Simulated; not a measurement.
# OBiCa3, PBE: a self-consistent calculation at fixed positions

Program: an electronic-structure code (development build), plane waves with its own PAW datasets. The cell is a crystal's, with a point defect. It was generated, and needn't be a real material.

## Input

Lengths are in Å, energies in eV and positions fractional. Keys for the starting density, mixing and convergence are left out.

```yaml
crystal:
  lattice:
    - [4.834611, 0.02618, 0.068389]
    - [0.02618, 4.854399, 0.042763]
    - [0.068389, 0.042763, 4.753115]
  atoms:
    - { symbol: O, position: [0.487937, 0.504774, 0.49916] }
    - { symbol: Bi, position: [0.006604, 0.00805, 0.018974] }
    - { symbol: Ca, position: [0.014613, 0.516622, 0.512261] }
    - { symbol: Ca, position: [0.473713, 0.97298, 0.510255] }
    - { symbol: Ca, position: [0.508443, 0.501302, 0.992318] }
kpoints:
  mp_grid: { grid: [4, 4, 4], shift: [0.0, 0.5, 0.0] }
magnetization:
  spin_polarized: false
scf:
  occupations: { method: fermi_dirac, width: 0.0418 }
hamiltonian:
  pseudopotentials: { kind: paw }
  xc: pbe
basis:
  ecutwfc: 420
```

## Result

- Free energy: -18419.5045 eV per cell, -3683.9009 eV per atom (its zero depends on the PAW datasets)
- Energy extrapolated to zero smearing: -18419.4929 eV per cell
- Valence electrons: 51
- k-points at the start of the run: 32
- Spin: not polarised

Electrons near each atom are the smooth valence density's integral over a sphere (radii in Å: O 0.95, Bi 1.40, Ca 1.40). The spheres may overlap, only waves up to 11 Å⁻¹ are summed, and the values aren't ionic charges.

| Atom | Electrons |
|---|---|
| O 1 | 5.66 |
| Bi 2 | 13.01 |
| Ca 3 | 8.59 |
| Ca 4 | 8.59 |
| Ca 5 | 8.58 |

Long-wave Fourier components of the smooth valence density, as its integral over the cell times exp(-iG·r), in electrons:

| h k l | d, Å | Re | Im |
|---|---|---|---|
| 0 1 0 | 4.854 | -1.60 | 1.75 |
| 1 0 0 | 4.833 | -1.42 | -2.47 |
| 0 0 1 | 4.751 | -1.57 | 0.04 |
| 1 1 0 | 3.443 | 8.15 | -1.83 |
| 1 0 1 | 3.437 | 7.65 | 0.67 |
| 0 1 1 | 3.425 | 7.50 | -3.69 |
| 1 -1 0 | 3.407 | 7.64 | 0.28 |
| 0 1 -1 | 3.366 | 7.75 | -0.82 |
| 1 0 -1 | 3.341 | 7.39 | 3.13 |
| 1 1 1 | 2.832 | 18.5 | -1.84 |
| 1 -1 1 | 2.779 | 18.6 | -1.96 |
| 1 -1 -1 | 2.759 | 18.4 | 0.75 |
| 1 1 -1 | 2.745 | 17.9 | 0.85 |
| 0 2 0 | 2.427 | 23.4 | -0.34 |

This state isn't known to be the ground state.
